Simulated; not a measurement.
# F6NaVK2, LC-ωPBE: a self-consistent calculation at fixed positions

Program: an electronic-structure code (development build), plane waves with its own PAW datasets. The cell is a known structure type with other elements put in, at an estimated volume. It was generated, and needn't be a real material.

## Input

Lengths are in Å, energies in eV and positions fractional. Keys for the starting density, mixing and convergence are left out.

```yaml
crystal:
  lattice:
    - [0.0, 4.180908, 4.180908]
    - [4.180908, 0.0, 4.180908]
    - [4.180908, 4.180908, 0.0]
  atoms:
    - { symbol: F, position: [0.77, 0.23, 0.23] }
    - { symbol: F, position: [0.23, 0.77, 0.23] }
    - { symbol: F, position: [0.23, 0.77, 0.77] }
    - { symbol: F, position: [0.77, 0.23, 0.77] }
    - { symbol: F, position: [0.23, 0.23, 0.77] }
    - { symbol: F, position: [0.77, 0.77, 0.23] }
    - { symbol: Na, position: [0.5, 0.5, 0.5] }
    - { symbol: V, position: [0.0, 0.0, 0.0] }
    - { symbol: K, position: [0.25, 0.25, 0.25] }
    - { symbol: K, position: [0.75, 0.75, 0.75] }
kpoints:
  mp_grid: { grid: [2, 2, 2], shift: [0, 0, 0] }
magnetization:
  spin_polarized: false
scf:
  occupations: { method: fermi_dirac }
hamiltonian:
  pseudopotentials: { kind: paw }
  xc: lc_wpbe
basis:
  ecutwfc: 420
```

## Result

The hybrid ran on the mesh above. Its free energy and density were then corrected to a 4×4×4 mesh, by adding the change that a PBE run showed between the two meshes.

- Free energy: -12344.7538 eV per cell, -1234.4754 eV per atom (its zero depends on the PAW datasets)
- Valence electrons: 82
- k-points at the start of the run: 3
- Spin: not polarised

Electrons near each atom are the smooth valence density's integral over a sphere (radii in Å: F 0.96, Na 1.40, V 1.40, K 1.40). The spheres may overlap, only waves up to 11 Å⁻¹ are summed, and the values aren't ionic charges.

| Atom | Electrons |
|---|---|
| F 1 | 6.75 |
| F 2 | 6.75 |
| F 3 | 6.75 |
| F 4 | 6.75 |
| F 5 | 6.75 |
| F 6 | 6.75 |
| Na 7 | 8.48 |
| V 8 | 13.12 |
| K 9 | 7.80 |
| K 10 | 7.80 |

Long-wave Fourier components of the smooth valence density, as its integral over the cell times exp(-iG·r), in electrons:

| h k l | d, Å | Re | Im |
|---|---|---|---|
| 0 0 1 | 4.828 | 7.54 | 0.00 |
| 0 1 0 | 4.828 | 7.54 | 0.00 |
| 1 0 0 | 4.828 | 7.54 | 0.00 |
| 1 1 1 | 4.828 | 7.54 | 0.00 |
| 0 1 1 | 4.181 | 17.5 | 0.00 |
| 1 0 1 | 4.181 | 17.5 | 0.00 |
| 1 1 0 | 4.181 | 17.5 | 0.00 |
| 0 1 -1 | 2.956 | 14.4 | 0.00 |
| 1 0 -1 | 2.956 | 14.4 | 0.00 |
| 1 1 2 | 2.956 | 14.4 | 0.00 |
| 1 2 1 | 2.956 | 14.4 | 0.00 |
| 1 -1 0 | 2.956 | 14.4 | 0.00 |
| 2 1 1 | 2.956 | 14.4 | 0.00 |
| 0 1 2 | 2.521 | -0.17 | 0.00 |

This state isn't known to be the ground state.
